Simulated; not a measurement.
# Ba2MnZrF6, a composed functional: a self-consistent calculation at fixed positions

Program: an electronic-structure code (development build), plane waves with its own PAW datasets. The cell is a known structure type with other elements put in, then strained and with its atoms displaced. It was generated, and needn't be a real material.

## Input

Lengths are in Å, energies in eV and positions fractional. Keys for the starting density, mixing and convergence are left out.

```yaml
crystal:
  lattice:
    - [-0.024812, 4.400612, 4.411227]
    - [4.389921, 0.000699, 4.385717]
    - [4.398182, 4.383362, -0.007562]
  atoms:
    - { symbol: Ba, position: [0.234749, 0.268418, 0.250527] }
    - { symbol: Ba, position: [0.740691, 0.762904, 0.740693] }
    - { symbol: Mn, position: [0.487344, 0.522336, 0.500735] }
    - { symbol: Zr, position: [0.998922, 0.00916, 0.00857] }
    - { symbol: F, position: [0.755333, 0.263459, 0.256594] }
    - { symbol: F, position: [0.277528, 0.732657, 0.285131] }
    - { symbol: F, position: [0.272244, 0.750603, 0.751064] }
    - { symbol: F, position: [0.724288, 0.274964, 0.751352] }
    - { symbol: F, position: [0.270011, 0.196257, 0.7652] }
    - { symbol: F, position: [0.755739, 0.765319, 0.258764] }
kpoints:
  mp_grid: { grid: [4, 4, 4], shift: [0.5, 0.5, 0.0] }
magnetization:
  spin_polarized: false
scf:
  occupations: { method: fermi_dirac }
  lower_state_search: "off"
hamiltonian:
  pseudopotentials: { kind: paw }
  xc: { exchange: r2scan, correlation: pbesol }
basis:
  ecutwfc: 500
```

## Result

- Free energy: -24933.7131 eV per cell, -2493.3713 eV per atom (its zero depends on the PAW datasets)
- Energy extrapolated to zero smearing: -24933.5708 eV per cell
- Valence electrons: 89
- k-points at the start of the run: 32
- Spin: not polarised

Electrons near each atom are the smooth valence density's integral over a sphere (radii in Å: Ba 1.40, Mn 1.40, Zr 1.40, F 0.96). The spheres may overlap, only waves up to 11 Å⁻¹ are summed, and the values aren't ionic charges.

| Atom | Electrons |
|---|---|
| Ba 1 | 7.35 |
| Ba 2 | 7.35 |
| Mn 3 | 14.58 |
| Zr 4 | 10.25 |
| F 5 | 6.75 |
| F 6 | 6.79 |
| F 7 | 6.75 |
| F 8 | 6.74 |
| F 9 | 6.78 |
| F 10 | 6.76 |

Long-wave Fourier components of the smooth valence density, as its integral over the cell times exp(-iG·r), in electrons:

| h k l | d, Å | Re | Im |
|---|---|---|---|
| 1 0 0 | 5.107 | -7.07 | -0.86 |
| 0 0 1 | 5.080 | -5.73 | -0.26 |
| 1 1 1 | 5.069 | -3.55 | 0.10 |
| 0 1 0 | 5.067 | -3.61 | 1.74 |
| 0 1 1 | 4.406 | 21.5 | -2.25 |
| 1 1 0 | 4.402 | 22.2 | -3.47 |
| 1 0 1 | 4.392 | 22.2 | -2.57 |
| 1 0 -1 | 3.126 | 13.2 | 3.65 |
| 1 -1 0 | 3.116 | 12.5 | 2.13 |
| 2 1 1 | 3.115 | 13.5 | 0.35 |
| 1 1 2 | 3.105 | 13.5 | 2.09 |
| 0 1 -1 | 3.103 | 13.6 | -5.73 |
| 1 2 1 | 3.103 | 13.4 | -4.40 |
| 1 -1 -1 | 2.665 | -7.92 | -1.55 |

This state isn't known to be the ground state.
